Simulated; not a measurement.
# Sb6Bi2Ag2, PBE0: a self-consistent calculation at fixed positions

Program: an electronic-structure code (development build), plane waves with its own PAW datasets. The cell is a known structure type with other elements put in, at an estimated volume. It was generated, and needn't be a real material.

## Input

Lengths are in Å, energies in eV and positions fractional. Keys for the starting density, mixing and convergence are left out.

```yaml
crystal:
  lattice:
    - [7.059802, 0.0, 0.0]
    - [-3.529901, 6.113969, 0.0]
    - [0.0, -4.075975, 6.723983]
  atoms:
    - { symbol: Sb, position: [0.5375, 0.479, 0.7815] }
    - { symbol: Sb, position: [0.3025, 0.84, 0.7815] }
    - { symbol: Sb, position: [0.9415, 0.244, 0.7815] }
    - { symbol: Sb, position: [0.4625, 0.521, 0.2185] }
    - { symbol: Sb, position: [0.6975, 0.16, 0.2185] }
    - { symbol: Sb, position: [0.0585, 0.756, 0.2185] }
    - { symbol: Bi, position: [0.3404, 0.6808, 0.0212] }
    - { symbol: Bi, position: [0.6596, 0.3192, 0.9788] }
    - { symbol: Ag, position: [0.1312, 0.2624, 0.3936] }
    - { symbol: Ag, position: [0.8688, 0.7376, 0.6064] }
kpoints:
  mp_grid: { grid: [2, 2, 2], shift: [0, 0, 0] }
magnetization:
  spin_polarized: false
scf:
  occupations: { method: gaussian, width: 0.187 }
hamiltonian:
  pseudopotentials: { kind: paw }
  xc: pbe0
basis:
  ecutwfc: 420
```

## Result

The hybrid ran on the mesh above. Its free energy and density were then corrected to a 3×4×3 mesh, by adding the change that a PBE run showed between the two meshes.

- Free energy: -78895.3908 eV per cell, -7889.5391 eV per atom (its zero depends on the PAW datasets)
- Valence electrons: 158
- k-points at the start of the run: 4
- Spin: not polarised

Electrons near each atom are the smooth valence density's integral over a sphere (radii in Å: Sb 1.40, Bi 1.40, Ag 1.40). The spheres may overlap, only waves up to 11 Å⁻¹ are summed, and the values aren't ionic charges.

| Atom | Electrons |
|---|---|
| Sb 1 | 13.17 |
| Sb 2 | 13.18 |
| Sb 3 | 13.17 |
| Sb 4 | 13.17 |
| Sb 5 | 13.18 |
| Sb 6 | 13.17 |
| Bi 7 | 13.42 |
| Bi 8 | 13.42 |
| Ag 9 | 17.91 |
| Ag 10 | 17.91 |

Long-wave Fourier components of the smooth valence density, as its integral over the cell times exp(-iG·r), in electrons:

| h k l | d, Å | Re | Im |
|---|---|---|---|
| 0 0 1 | 6.724 | 13.7 | 0.00 |
| 0 1 -1 | 5.851 | 0.60 | 0.00 |
| 1 0 0 | 5.851 | 0.58 | 0.00 |
| 1 -1 0 | 5.851 | 0.59 | 0.00 |
| 0 1 0 | 5.228 | -22.6 | 0.00 |
| 1 0 -1 | 5.228 | -22.6 | 0.00 |
| 1 -1 1 | 5.228 | -22.6 | 0.00 |
| 0 1 -2 | 3.890 | -35.9 | 0.00 |
| 1 0 1 | 3.890 | -35.9 | 0.00 |
| 1 -1 -1 | 3.890 | -35.9 | 0.00 |
| 1 1 -1 | 3.530 | 19.0 | 0.00 |
| 1 -2 1 | 3.530 | 19.0 | 0.00 |
| 2 -1 0 | 3.530 | 19.0 | 0.00 |
| 0 1 1 | 3.367 | -16.5 | 0.00 |

This state isn't known to be the ground state.
